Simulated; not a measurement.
# Li4Fe2Si2O8, PBE +U: a self-consistent calculation at fixed positions

Program: an electronic-structure code (development build), plane waves with its own PAW datasets. The cell is a slab in vacuum. It was generated, and needn't be a real material.

## Input

Lengths are in Å, energies in eV and positions fractional. Keys for the starting density, mixing and convergence are left out.

```yaml
crystal:
  lattice:
    - [7.980222, 0.0, 0.0]
    - [0.003492, -5.329201, 0.0]
    - [0.0, 0.0, 12.72759]
  atoms:
    - { symbol: Li, position: [0.786882, 0.331265, 0.026227] }
    - { symbol: Li, position: [0.976979, 0.684876, 0.171221] }
    - { symbol: Li, position: [0.479541, 0.354795, 0.176738] }
    - { symbol: Li, position: [0.282084, 0.658705, 0.017683] }
    - { symbol: Fe, position: [0.607867, 0.833327, 0.098933] }
    - { symbol: Fe, position: [0.131199, 0.156107, 0.090579] }
    - { symbol: Si, position: [0.321724, 0.810381, 0.253101] }
    - { symbol: Si, position: [0.826315, 0.157964, 0.248171] }
    - { symbol: O, position: [0.154698, 0.671901, 0.284143] }
    - { symbol: O, position: [0.898954, 0.305654, 0.162804] }
    - { symbol: O, position: [0.400456, 0.685169, 0.159833] }
    - { symbol: O, position: [0.635592, 0.315855, 0.283993] }
    - { symbol: O, position: [0.293527, 0.135467, 0.220411] }
    - { symbol: O, position: [0.777212, 0.855144, 0.225139] }
    - { symbol: O, position: [0.552003, 0.160324, 0.057641] }
    - { symbol: O, position: [0.066259, 0.839219, 0.058564] }
kpoints:
  mp_grid: { grid: [3, 4, 1], shift: [0.0, 0.5, 0.0] }
magnetization:
  spin_polarized: false
scf:
  occupations: { method: fermi_dirac, width: 0.1116 }
  lower_state_search: "off"
hamiltonian:
  pseudopotentials: { kind: paw }
  xc: pbe
  hubbard:
    projectors: all-electron-ortho-atomic
    sites: [{ species: Fe, l: d, u_eff: 1.33 }]
basis:
  ecutwfc: 420
```

## Result

- Free energy: -15584.7586 eV per cell, -974.0474 eV per atom (its zero depends on the PAW datasets)
- Energy extrapolated to zero smearing: -15584.6700 eV per cell
- Valence electrons: 100
- k-points at the start of the run: 6
- Spin: not polarised

Electrons near each atom are the smooth valence density's integral over a sphere (radii in Å: Li 1.40, Fe 1.40, Si 1.40, O 0.95). The spheres may overlap, only waves up to 11 Å⁻¹ are summed, and the values aren't ionic charges.

| Atom | Electrons |
|---|---|
| Li 1 | 2.73 |
| Li 2 | 3.73 |
| Li 3 | 4.00 |
| Li 4 | 2.70 |
| Fe 5 | 15.61 |
| Fe 6 | 15.56 |
| Si 7 | 6.30 |
| Si 8 | 6.02 |
| O 9 | 5.73 |
| O 10 | 5.90 |
| O 11 | 5.92 |
| O 12 | 5.56 |
| O 13 | 5.62 |
| O 14 | 5.69 |
| O 15 | 5.53 |
| O 16 | 5.60 |

Eigenvalues of the Hubbard occupation matrices (for one spin):

- Fe 5 3d: 0.21 0.27 0.88 0.97 0.98
- Fe 6 3d: 0.20 0.28 0.88 0.96 0.99

Long-wave Fourier components of the smooth valence density, as its integral over the cell times exp(-iG·r), in electrons:

| h k l | d, Å | Re | Im |
|---|---|---|---|
| 0 0 1 | 12.728 | 50.7 | -68.5 |
| 1 0 0 | 7.980 | -2.75 | -2.34 |
| 1 0 1 | 6.761 | -1.71 | 0.30 |
| 1 0 -1 | 6.761 | -0.32 | -4.41 |
| 0 0 2 | 6.364 | -10.7 | -49.5 |
| 0 1 0 | 5.329 | 16.3 | 0.79 |
| 1 0 2 | 4.976 | 0.21 | -0.16 |
| 1 0 -2 | 4.976 | 2.31 | -3.48 |
| 0 1 1 | 4.916 | 15.5 | -8.29 |
| 0 1 -1 | 4.916 | 13.6 | 8.52 |
| 1 1 0 | 4.433 | -0.39 | -6.99 |
| 1 -1 0 | 4.431 | 0.79 | 5.79 |
| 0 0 3 | 4.242 | -10.6 | -16.0 |
| 1 1 1 | 4.186 | -9.26 | -11.2 |

This state isn't known to be the ground state.
